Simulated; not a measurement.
# O6H2Y2Ga, LDA: a self-consistent calculation at fixed positions

Program: an electronic-structure code (development build), plane waves with its own PAW datasets. The cell is a crystal's, with a point defect. It was generated, and needn't be a real material.

## Input

Lengths are in Å, energies in eV and positions fractional. Keys for the starting density, mixing and convergence are left out.

```yaml
crystal:
  lattice:
    - [6.400334, 0.060531, -0.045683]
    - [0.048478, 5.089128, 0.047176]
    - [-1.325169, 0.024703, 3.935563]
  atoms:
    - { symbol: O, position: [0.392452, 0.245592, 0.339945] }
    - { symbol: O, position: [0.623536, 0.735129, 0.690206] }
    - { symbol: H, position: [0.248318, 0.252216, 0.964522] }
    - { symbol: H, position: [0.739824, 0.760466, 0.999949] }
    - { symbol: "Y", position: [0.776561, 0.259496, 0.611982] }
    - { symbol: "Y", position: [0.218476, 0.732213, 0.356712] }
    - { symbol: O, position: [0.179342, 0.010448, 0.86756] }
    - { symbol: O, position: [0.826762, 0.524745, 0.162039] }
    - { symbol: O, position: [0.815162, 0.981907, 0.168467] }
    - { symbol: O, position: [0.184948, 0.480734, 0.843436] }
    - { symbol: Ga, position: [0.690606, 0.751417, 0.248794] }
kpoints:
  mp_grid: { grid: [3, 4, 5], shift: [0.0, 0.0, 0.5] }
magnetization:
  spin_polarized: false
scf:
  occupations: { method: gaussian, width: 0.1754 }
  lower_state_search: "off"
hamiltonian:
  pseudopotentials: { kind: paw }
  xc: lda
basis:
  ecutwfc: 420
```

## Result

- Free energy: -14556.6659 eV per cell, -1323.3333 eV per atom (its zero depends on the PAW datasets)
- Energy extrapolated to zero smearing: -14556.6215 eV per cell
- Valence electrons: 73
- k-points at the start of the run: 31
- Spin: not polarised

Electrons near each atom are the smooth valence density's integral over a sphere (radii in Å: O 0.95, H 0.66, Y 1.40, Ga 1.40). The spheres may overlap, only waves up to 11 Å⁻¹ are summed, and the values aren't ionic charges.

| Atom | Electrons |
|---|---|
| O 1 | 5.47 |
| O 2 | 5.68 |
| H 3 | 0.67 |
| H 4 | 1.06 |
| Y 5 | 8.72 |
| Y 6 | 8.67 |
| O 7 | 5.51 |
| O 8 | 5.95 |
| O 9 | 5.97 |
| O 10 | 5.56 |
| Ga 11 | 15.56 |

Long-wave Fourier components of the smooth valence density, as its integral over the cell times exp(-iG·r), in electrons:

| h k l | d, Å | Re | Im |
|---|---|---|---|
| 1 0 0 | 6.050 | 0.01 | 10.9 |
| 0 1 0 | 5.088 | -1.54 | 11.3 |
| 1 1 0 | 3.941 | -6.62 | -2.57 |
| 1 0 -1 | 3.930 | -2.82 | -4.33 |
| 0 0 1 | 3.925 | -1.09 | -11.2 |
| 1 -1 0 | 3.849 | 6.33 | 3.12 |
| 0 1 1 | 3.137 | 11.8 | 1.04 |
| 1 -1 -1 | 3.115 | 11.1 | 7.08 |
| 1 1 -1 | 3.105 | -12.2 | -9.18 |
| 0 1 -1 | 3.080 | -9.27 | 2.74 |
| 2 0 0 | 3.025 | -28.0 | -6.37 |
| 2 0 -1 | 2.896 | -11.6 | -7.92 |
| 1 0 1 | 2.891 | 15.3 | 1.41 |
| 2 1 0 | 2.628 | 15.8 | -7.21 |

This state isn't known to be the ground state.
